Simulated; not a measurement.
# Co3As3Mn3, a composed functional: a self-consistent calculation at fixed positions

Program: an electronic-structure code (development build), plane waves with its own PAW datasets. The cell is a known structure type with other elements put in, then strained and with its atoms displaced. It was generated, and needn't be a real material.

## Input

Lengths are in Å, energies in eV and positions fractional. Keys for the starting density, mixing and convergence are left out.

```yaml
crystal:
  lattice:
    - [6.144923, -0.084129, 0.101505]
    - [-3.145319, 5.797133, -0.240068]
    - [0.057438, -0.123699, 3.610074]
  atoms:
    - { symbol: Co, position: [0.261812, 0.004321, 0.995782] }
    - { symbol: Co, position: [0.743796, 0.738876, 0.984215] }
    - { symbol: Co, position: [0.011831, 0.261943, 0.027269] }
    - { symbol: As, position: [0.344329, 0.668656, 0.023505] }
    - { symbol: As, position: [0.660334, 0.322558, 0.021441] }
    - { symbol: As, position: [0.999458, 0.008948, 0.525089] }
    - { symbol: Mn, position: [0.580033, 0.001086, 0.488458] }
    - { symbol: Mn, position: [0.406554, 0.408137, 0.496167] }
    - { symbol: Mn, position: [0.995806, 0.586161, 0.498074] }
kpoints:
  mp_grid: { grid: [4, 3, 5], shift: [0.0, 0.0, 0.5] }
magnetization:
  spin_polarized: false
scf:
  occupations: { method: fermi_dirac }
  lower_state_search: "off"
hamiltonian:
  pseudopotentials: { kind: paw }
  xc: { exchange: { rpbe: 0.25, rpw86: 0.75 }, correlation: pbe }
basis:
  ecutwfc: 420
```

## Result

- Free energy: -41839.2510 eV per cell, -4648.8057 eV per atom (its zero depends on the PAW datasets)
- Energy extrapolated to zero smearing: -41838.9057 eV per cell
- Valence electrons: 141
- k-points at the start of the run: 31
- Spin: not polarised

Electrons near each atom are the smooth valence density's integral over a sphere (radii in Å: Co 1.39, As 1.40, Mn 1.40). The spheres may overlap, only waves up to 11 Å⁻¹ are summed, and the values aren't ionic charges.

| Atom | Electrons |
|---|---|
| Co 1 | 16.87 |
| Co 2 | 16.80 |
| Co 3 | 16.84 |
| As 4 | 14.40 |
| As 5 | 14.40 |
| As 6 | 14.44 |
| Mn 7 | 14.42 |
| Mn 8 | 14.39 |
| Mn 9 | 14.31 |

Long-wave Fourier components of the smooth valence density, as its integral over the cell times exp(-iG·r), in electrons:

| h k l | d, Å | Re | Im |
|---|---|---|---|
| 0 1 0 | 5.744 | 4.87 | -2.00 |
| 1 -1 0 | 5.472 | 5.39 | 0.17 |
| 1 0 0 | 5.361 | 2.99 | -1.46 |
| 0 0 1 | 3.603 | 17.4 | -3.28 |
| 1 -2 0 | 3.286 | 2.85 | -6.71 |
| 1 1 0 | 3.214 | 0.37 | -7.06 |
| 0 1 -1 | 3.148 | 2.19 | -2.49 |
| 1 -1 1 | 3.095 | 2.75 | 4.61 |
| 2 -1 0 | 3.071 | 6.77 | 5.86 |
| 1 0 -1 | 2.995 | -1.52 | -1.99 |
| 1 0 1 | 2.985 | -3.39 | 1.32 |
| 0 1 1 | 2.965 | -4.34 | 3.30 |
| 1 -1 -1 | 2.930 | -2.97 | -4.86 |
| 0 2 0 | 2.872 | 5.47 | -2.08 |

This state isn't known to be the ground state.
